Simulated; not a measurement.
# CrCs3O4, LDA with spin-orbit coupling: a self-consistent calculation at fixed positions

Program: an electronic-structure code (development build), plane waves with its own PAW datasets. The cell is a known structure type with other elements put in, at an estimated volume. It was generated, and needn't be a real material.

## Input

Lengths are in Å, energies in eV and positions fractional. Keys for the starting density, mixing and convergence are left out.

```yaml
crystal:
  lattice:
    - [-3.139535, 3.139535, 4.293698]
    - [3.139535, -3.139535, 4.293698]
    - [3.139535, 3.139535, -4.293698]
  atoms:
    - { symbol: Cr, position: [0.0, 0.0, 0.0], spin: 3, spin_axis: [-0.71299, 0.45994, 0.52925] }
    - { symbol: Cs, position: [0.75, 0.25, 0.5] }
    - { symbol: Cs, position: [0.25, 0.75, 0.5] }
    - { symbol: O, position: [0.2653, 0.2653, 0.3406] }
    - { symbol: O, position: [0.7347, 0.0753, 0.0] }
    - { symbol: O, position: [0.9247, 0.9247, 0.6594] }
    - { symbol: O, position: [0.0753, 0.7347, 0.0] }
    - { symbol: Cs, position: [0.5, 0.5, 0.0] }
kpoints:
  mp_grid: { grid: [4, 4, 4], shift: [0.5, 0.5, 0.5] }
magnetization:
  noncollinear: true
  spin_orbit: true
scf:
  occupations: { method: fermi_dirac, width: 0.1097 }
hamiltonian:
  pseudopotentials: { kind: paw_fr }
  xc: lda
basis:
  ecutwfc: 420
```

## Result

- Free energy: -22075.4736 eV per cell, -2759.4342 eV per atom (its zero depends on the PAW datasets)
- Energy extrapolated to zero smearing: -22075.4314 eV per cell
- Valence electrons: 65
- k-points at the start of the run: 64
- Spin: spinor wavefunctions
- Total spin moment of the cell: about (-0.7, 0.5, 0.5) μB

Electrons near each atom are the smooth valence density's integral over a sphere (radii in Å: Cr 1.40, Cs 1.40, O 0.95). The spheres may overlap, only waves up to 11 Å⁻¹ are summed, and the values aren't ionic charges. The spin moments are the program's own, under a smooth weight round each atom that overlaps its neighbours', so an atom can show some of a neighbour's spin and they needn't add up to the total.

| Atom | Electrons | Spin moment (x, y, z), μB |
|---|---|---|
| Cr 1 | 15.89 | -0.55, 0.36, 0.41 |
| Cs 2 | 6.75 | 0.00, 0.00, 0.00 |
| Cs 3 | 6.75 | 0.00, 0.00, 0.00 |
| O 4 | 5.65 | -0.07, 0.05, 0.05 |
| O 5 | 5.65 | -0.07, 0.05, 0.05 |
| O 6 | 5.65 | -0.07, 0.05, 0.05 |
| O 7 | 5.65 | -0.07, 0.05, 0.06 |
| Cs 8 | 6.68 | 0.00, 0.00, 0.00 |

Long-wave Fourier components of the smooth valence density, as the integral over the cell of the density times exp(-iG·r), in electrons:

| h k l | d, Å | Re | Im |
|---|---|---|---|
| 0 1 0 | 5.069 | 14.7 | 0.00 |
| 0 1 -1 | 5.069 | 14.7 | 0.00 |
| 1 0 0 | 5.069 | 14.7 | 0.00 |
| 1 0 -1 | 5.069 | 14.7 | 0.00 |
| 0 0 1 | 4.440 | 10.8 | 0.00 |
| 1 -1 0 | 4.440 | 10.8 | 0.00 |
| 1 1 -1 | 4.294 | 13.7 | 0.00 |
| 1 -1 1 | 3.139 | 9.23 | 0.00 |
| 1 -1 -1 | 3.139 | 9.23 | 0.00 |
| 0 2 -1 | 3.087 | 20.4 | -13.2 |
| 1 1 0 | 3.087 | 20.4 | 13.2 |
| 1 1 -2 | 3.087 | 20.4 | 13.2 |
| 2 0 -1 | 3.087 | 20.4 | -13.2 |
| 0 1 1 | 2.669 | 2.68 | 6.91 |

This state isn't known to be the ground state.
